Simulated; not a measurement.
# FeSi2, PBE0: a self-consistent calculation at fixed positions

Program: an electronic-structure code (development build), plane waves with its own PAW datasets. The cell matches entry 9014404 of the Crystallography Open Database, at 0.960 times its volume per atom.

## Input

Lengths are in Å, energies in eV and positions fractional. Keys for the starting density, mixing and convergence are left out.

```yaml
crystal:
  lattice:
    - [2.65975518, 0.0, 0.0]
    - [0.0, 2.65975518, 0.0]
    - [0.0, 0.0, 5.07780412]
  atoms:
    - { symbol: Fe, position: [0.5, 0.5, 0.0], spin: 4.0 }
    - { symbol: Si, position: [0.0, 0.0, 0.2717], spin: 0.0 }
    - { symbol: Si, position: [0.0, 0.0, 0.7283], spin: 0.0 }
kpoints:
  mp_grid: { grid: [7, 7, 4], shift: [0, 0, 0] }
magnetization:
  spin_polarized: true
scf:
  occupations: { method: fermi_dirac }
hamiltonian:
  pseudopotentials: { kind: paw }
  xc: pbe0
basis:
  ecutwfc: 420
```

## Result

- Free energy: -5752.2692 eV per cell, -1917.4231 eV per atom (its zero depends on the PAW datasets)
- Energy extrapolated to zero smearing: -5752.2668 eV per cell
- Valence electrons: 24
- k-points at the start of the run: 30
- Spin: collinear, with every site's spin moment under 0.01 μB

Electrons near each atom are the smooth valence density's integral over a sphere (radii in Å: Fe 1.40, Si 1.40). The spheres may overlap, only waves up to 11 Å⁻¹ are summed, and the values aren't ionic charges.

| Atom | Electrons |
|---|---|
| Fe 1 | 16.91 |
| Si 2 | 3.94 |
| Si 3 | 3.94 |

Long-wave Fourier components of the smooth valence density, as its integral over the cell times exp(-iG·r), in electrons:

| h k l | d, Å | Re | Im |
|---|---|---|---|
| 0 0 1 | 5.078 | 13.4 | 0.00 |
| 0 1 0 | 2.660 | -9.33 | 0.00 |
| 1 0 0 | 2.660 | -9.33 | 0.00 |
| 0 0 2 | 2.539 | 9.23 | 0.00 |
| 0 1 1 | 2.356 | -9.89 | 0.00 |
| 0 1 -1 | 2.356 | -9.89 | 0.00 |
| 1 0 1 | 2.356 | -9.89 | 0.00 |
| 1 0 -1 | 2.356 | -9.89 | 0.00 |
| 1 1 0 | 1.881 | 7.84 | 0.00 |
| 1 -1 0 | 1.881 | 7.84 | 0.00 |
| 0 1 2 | 1.837 | -7.31 | 0.00 |
| 0 1 -2 | 1.837 | -7.31 | 0.00 |
| 1 0 2 | 1.837 | -7.31 | 0.00 |
| 1 0 -2 | 1.837 | -7.31 | 0.00 |

This state isn't known to be the ground state.
